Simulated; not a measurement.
# CaVO2, r2SCAN: a self-consistent calculation at fixed positions

Program: an electronic-structure code (development build), plane waves with its own PAW datasets. The cell is a known structure type with other elements put in, at an estimated volume. It was generated, and needn't be a real material.

## Input

Lengths are in Å, energies in eV and positions fractional. Keys for the starting density, mixing and convergence are left out.

```yaml
crystal:
  lattice:
    - [3.9017029, 0.0, 0.0]
    - [0.0, 3.9017029, 0.0]
    - [0.0, 0.0, 3.36373805]
  atoms:
    - { symbol: Ca, position: [0.5, 0.5, 0.5] }
    - { symbol: V, position: [0.0, 0.0, 0.0] }
    - { symbol: O, position: [0.5, 0.0, 0.0] }
    - { symbol: O, position: [0.0, 0.5, 0.0] }
kpoints:
  mp_grid: { grid: [5, 5, 5], shift: [0.0, 0.0, 0.0] }
magnetization:
  spin_polarized: false
scf:
  occupations: { method: cold, width: 0.0606 }
  lower_state_search: "off"
hamiltonian:
  pseudopotentials: { kind: paw }
  xc: r2scan
basis:
  ecutwfc: 500
```

## Result

- Free energy: -5880.9244 eV per cell, -1470.2311 eV per atom (its zero depends on the PAW datasets)
- Energy extrapolated to zero smearing: -5880.9238 eV per cell
- Valence electrons: 35
- k-points at the start of the run: 18
- Spin: not polarised

Electrons near each atom are the smooth valence density's integral over a sphere (radii in Å: Ca 1.40, V 1.40, O 0.95). The spheres may overlap, only waves up to 11 Å⁻¹ are summed, and the values aren't ionic charges.

| Atom | Electrons |
|---|---|
| Ca 1 | 8.49 |
| V 2 | 12.79 |
| O 3 | 5.74 |
| O 4 | 5.74 |

Long-wave Fourier components of the smooth valence density, as its integral over the cell times exp(-iG·r), in electrons:

| h k l | d, Å | Re | Im |
|---|---|---|---|
| 0 1 0 | 3.902 | 2.98 | 0.00 |
| 1 0 0 | 3.902 | 2.98 | 0.00 |
| 0 0 1 | 3.364 | 12.2 | 0.00 |
| 1 1 0 | 2.759 | 4.54 | 0.00 |
| 1 -1 0 | 2.759 | 4.54 | 0.00 |
| 0 1 1 | 2.548 | 12.0 | 0.00 |
| 0 1 -1 | 2.548 | 12.0 | 0.00 |
| 1 0 1 | 2.548 | 12.0 | 0.00 |
| 1 0 -1 | 2.548 | 12.0 | 0.00 |
| 1 1 1 | 2.133 | -4.46 | 0.00 |
| 1 1 -1 | 2.133 | -4.46 | 0.00 |
| 1 -1 1 | 2.133 | -4.46 | 0.00 |
| 1 -1 -1 | 2.133 | -4.46 | 0.00 |
| 0 2 0 | 1.951 | 14.9 | 0.00 |

This state isn't known to be the ground state.
